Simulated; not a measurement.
# Sr2ReMgO6, a composed functional: a self-consistent calculation at fixed positions

Program: an electronic-structure code (development build), plane waves with its own PAW datasets. The cell is a known structure type with other elements put in, at an estimated volume. It was generated, and needn't be a real material.

## Input

Lengths are in Å, energies in eV and positions fractional. Keys for the starting density, mixing and convergence are left out.

```yaml
crystal:
  lattice:
    - [0.000371, 5.586174, 0.0]
    - [5.586716, 0.0, 0.0]
    - [2.791622, 2.792445, -3.973846]
  atoms:
    - { symbol: Sr, position: [0.2477, 0.7505, 0.5028] }
    - { symbol: Sr, position: [0.7523, 0.2495, 0.4972] }
    - { symbol: Re, position: [0.0, 0.0, 0.0] }
    - { symbol: Mg, position: [0.5, 0.5, 0.0] }
    - { symbol: O, position: [0.25133, 0.23293, 0.51034] }
    - { symbol: O, position: [0.74867, 0.76707, 0.48966] }
    - { symbol: O, position: [0.20984, 0.26875, 0.009] }
    - { symbol: O, position: [0.79016, 0.73125, 0.991] }
    - { symbol: O, position: [0.27428, 0.78411, 0.98446] }
    - { symbol: O, position: [0.72572, 0.21589, 0.01554] }
kpoints:
  mp_grid: { grid: [2, 2, 3], shift: [0, 0, 0] }
magnetization:
  spin_polarized: false
scf:
  occupations: { method: fermi_dirac }
hamiltonian:
  pseudopotentials: { kind: paw }
  xc:
    exchange: hjs_pbesol
    correlation: pbesol
    exx: { coeff: 0.185, omega: 0.265 }
basis:
  ecutwfc: 420
```

## Result

The hybrid ran on the mesh above. Its free energy and density were then corrected to a 4×4×5 mesh, by adding the change that a PBEsol run showed between the two meshes.

- Free energy: -23069.9080 eV per cell, -2306.9908 eV per atom (its zero depends on the PAW datasets)
- Valence electrons: 81
- k-points at the start of the run: 8
- Spin: not polarised

Electrons near each atom are the smooth valence density's integral over a sphere (radii in Å: Sr 1.40, Re 1.40, Mg 1.40, O 0.95). The spheres may overlap, only waves up to 11 Å⁻¹ are summed, and the values aren't ionic charges.

| Atom | Electrons |
|---|---|
| Sr 1 | 8.03 |
| Sr 2 | 8.03 |
| Re 3 | 14.47 |
| Mg 4 | 9.96 |
| O 5 | 5.74 |
| O 6 | 5.74 |
| O 7 | 5.74 |
| O 8 | 5.74 |
| O 9 | 5.74 |
| O 10 | 5.74 |

Long-wave Fourier components of the smooth valence density, as the integral over the cell of the density times exp(-iG·r), in electrons:

| h k l | d, Å | Re | Im |
|---|---|---|---|
| 0 1 0 | 4.572 | 4.91 | 0.00 |
| 1 0 0 | 4.571 | 3.83 | 0.00 |
| 1 0 1 | 4.570 | 5.02 | 0.00 |
| 0 1 1 | 4.569 | 1.29 | 0.00 |
| 0 0 1 | 3.974 | 16.1 | 0.00 |
| 1 1 1 | 3.950 | 15.8 | 0.00 |
| 1 -1 0 | 3.950 | 15.3 | 0.00 |
| 1 1 0 | 2.802 | 13.7 | 0.00 |
| 1 -1 1 | 2.802 | 13.9 | 0.00 |
| 1 -1 -1 | 2.801 | 13.4 | 0.00 |
| 1 1 2 | 2.801 | 14.0 | 0.00 |
| 0 2 1 | 2.793 | 14.8 | 0.00 |
| 2 0 1 | 2.793 | 15.1 | 0.00 |
| 0 1 -1 | 2.394 | 0.28 | 0.00 |

This state isn't known to be the ground state.
